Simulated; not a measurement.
# Na2Sc2Te4, PBE: a self-consistent calculation at fixed positions

Program: an electronic-structure code (development build), plane waves with its own PAW datasets. The cell is strained, with displaced atoms. It was generated, and needn't be a real material.

## Input

Lengths are in Å, energies in eV and positions fractional. Keys for the starting density, mixing and convergence are left out.

```yaml
crystal:
  lattice:
    - [6.566363, 4.048761, -0.090581]
    - [-2.085641, 3.870105, -0.043075]
    - [-2.179478, 1.147362, 7.337578]
  atoms:
    - { symbol: Na, position: [0.986258, 0.994226, 0.016566] }
    - { symbol: Na, position: [0.525693, 0.378561, 0.010584] }
    - { symbol: Sc, position: [0.257033, 0.214047, 0.547492] }
    - { symbol: Sc, position: [0.749787, 0.741682, 0.500068] }
    - { symbol: Te, position: [0.135391, 0.648059, 0.695925] }
    - { symbol: Te, position: [0.621063, 0.095896, 0.714908] }
    - { symbol: Te, position: [0.329549, 0.873433, 0.301119] }
    - { symbol: Te, position: [0.861361, 0.417787, 0.301835] }
kpoints:
  mp_grid: { grid: [3, 4, 3], shift: [0.5, 0.0, 0.5] }
magnetization:
  spin_polarized: false
scf:
  occupations: { method: cold, width: 0.0361 }
  lower_state_search: "off"
hamiltonian:
  pseudopotentials: { kind: paw }
  xc: pbe
basis:
  ecutwfc: 420
```

## Result

- Free energy: -35172.2860 eV per cell, -4396.5357 eV per atom (its zero depends on the PAW datasets)
- Energy extrapolated to zero smearing: -35172.2860 eV per cell
- Valence electrons: 104
- k-points at the start of the run: 19
- Spin: not polarised

Electrons near each atom are the smooth valence density's integral over a sphere (radii in Å: Na 1.40, Sc 1.40, Te 1.40). The spheres may overlap, only waves up to 11 Å⁻¹ are summed, and the values aren't ionic charges.

| Atom | Electrons |
|---|---|
| Na 1 | 8.19 |
| Na 2 | 8.19 |
| Sc 3 | 9.55 |
| Sc 4 | 9.45 |
| Te 5 | 14.29 |
| Te 6 | 14.24 |
| Te 7 | 14.18 |
| Te 8 | 14.25 |

Long-wave Fourier components of the smooth valence density, as its integral over the cell times exp(-iG·r), in electrons:

| h k l | d, Å | Re | Im |
|---|---|---|---|
| 1 0 0 | 7.554 | 1.05 | -0.54 |
| 0 0 1 | 7.341 | -19.6 | 1.69 |
| 1 0 -1 | 5.866 | -2.93 | 7.11 |
| 1 0 1 | 4.817 | 0.61 | -0.24 |
| 0 1 0 | 4.227 | 4.11 | 0.79 |
| 0 1 1 | 4.183 | 3.70 | -2.96 |
| 1 1 0 | 3.870 | -0.49 | 3.42 |
| 2 0 0 | 3.777 | -9.84 | -2.27 |
| 0 0 2 | 3.671 | -8.88 | -4.87 |
| 1 -1 -1 | 3.666 | 17.3 | -0.88 |
| 2 0 -1 | 3.661 | -9.24 | -5.35 |
| 1 1 1 | 3.652 | -13.9 | 3.00 |
| 1 0 -2 | 3.587 | 4.92 | 3.92 |
| 1 -1 0 | 3.530 | -16.6 | -13.4 |

This state isn't known to be the ground state.
